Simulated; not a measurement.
# Hg2Ag4I4S2, r2SCAN: a self-consistent calculation at fixed positions

Program: an electronic-structure code (development build), plane waves with its own PAW datasets. The cell is a slab in vacuum. It was generated, and needn't be a real material.

## Input

Lengths are in Å, energies in eV and positions fractional. Keys for the starting density, mixing and convergence are left out.

```yaml
crystal:
  lattice:
    - [7.964423, 0.0, 0.0]
    - [3.558145, -6.631955, 0.0]
    - [0.0, 0.0, 20.02314]
  atoms:
    - { symbol: Hg, position: [0.003872, 0.978205, 0.061607] }
    - { symbol: Hg, position: [0.037403, 0.953579, 0.231308] }
    - { symbol: Ag, position: [0.645295, 0.8533, 0.086406] }
    - { symbol: Ag, position: [0.320336, 0.143507, 0.283585] }
    - { symbol: Ag, position: [0.345204, 0.473404, 0.089292] }
    - { symbol: Ag, position: [0.666028, 0.51957, 0.281004] }
    - { symbol: I, position: [0.282777, 0.085845, 0.131387] }
    - { symbol: I, position: [0.693801, 0.874792, 0.308304] }
    - { symbol: I, position: [0.695907, 0.418249, 0.135256] }
    - { symbol: I, position: [0.279993, 0.595777, 0.303437] }
    - { symbol: S, position: [0.995832, 0.782974, 0.123294] }
    - { symbol: S, position: [0.97524, 0.233065, 0.324559] }
kpoints:
  mp_grid: { grid: [3, 3, 1], shift: [0.0, 0.0, 0.0] }
magnetization:
  spin_polarized: false
scf:
  occupations: { method: fermi_dirac, width: 0.0444 }
  lower_state_search: "off"
hamiltonian:
  pseudopotentials: { kind: paw }
  xc: r2scan
basis:
  ecutwfc: 500
```

## Result

- Free energy: -89991.9789 eV per cell, -7499.3316 eV per atom (its zero depends on the PAW datasets)
- Energy extrapolated to zero smearing: -89991.9655 eV per cell
- Valence electrons: 196
- k-points at the start of the run: 5
- Spin: not polarised

Electrons near each atom are the smooth valence density's integral over a sphere (radii in Å: Hg 1.40, Ag 1.40, I 1.40, S 1.32). The spheres may overlap, only waves up to 11 Å⁻¹ are summed, and the values aren't ionic charges.

| Atom | Electrons |
|---|---|
| Hg 1 | 18.97 |
| Hg 2 | 18.48 |
| Ag 3 | 17.87 |
| Ag 4 | 17.90 |
| Ag 5 | 17.84 |
| Ag 6 | 17.94 |
| I 7 | 15.08 |
| I 8 | 15.08 |
| I 9 | 15.06 |
| I 10 | 15.06 |
| S 11 | 5.96 |
| S 12 | 5.10 |

Long-wave Fourier components of the smooth valence density, as its integral over the cell times exp(-iG·r), in electrons:

| h k l | d, Å | Re | Im |
|---|---|---|---|
| 0 0 1 | 20.023 | 57.2 | -149 |
| 0 0 2 | 10.012 | -53.3 | -48.0 |
| 1 0 0 | 7.018 | -7.06 | -6.14 |
| 0 0 3 | 6.674 | 21.1 | -11.4 |
| 1 1 0 | 6.634 | 15.9 | -5.29 |
| 0 1 0 | 6.632 | 21.4 | 10.9 |
| 1 0 1 | 6.623 | -2.30 | 5.92 |
| 1 0 -1 | 6.623 | 8.76 | -9.81 |
| 1 1 1 | 6.297 | 4.02 | -4.64 |
| 1 1 -1 | 6.297 | 23.7 | 14.5 |
| 0 1 1 | 6.296 | 20.6 | -8.92 |
| 0 1 -1 | 6.296 | 8.52 | 16.2 |
| 1 0 2 | 5.747 | 2.94 | 1.44 |
| 1 0 -2 | 5.747 | 8.04 | 6.89 |

This state isn't known to be the ground state.
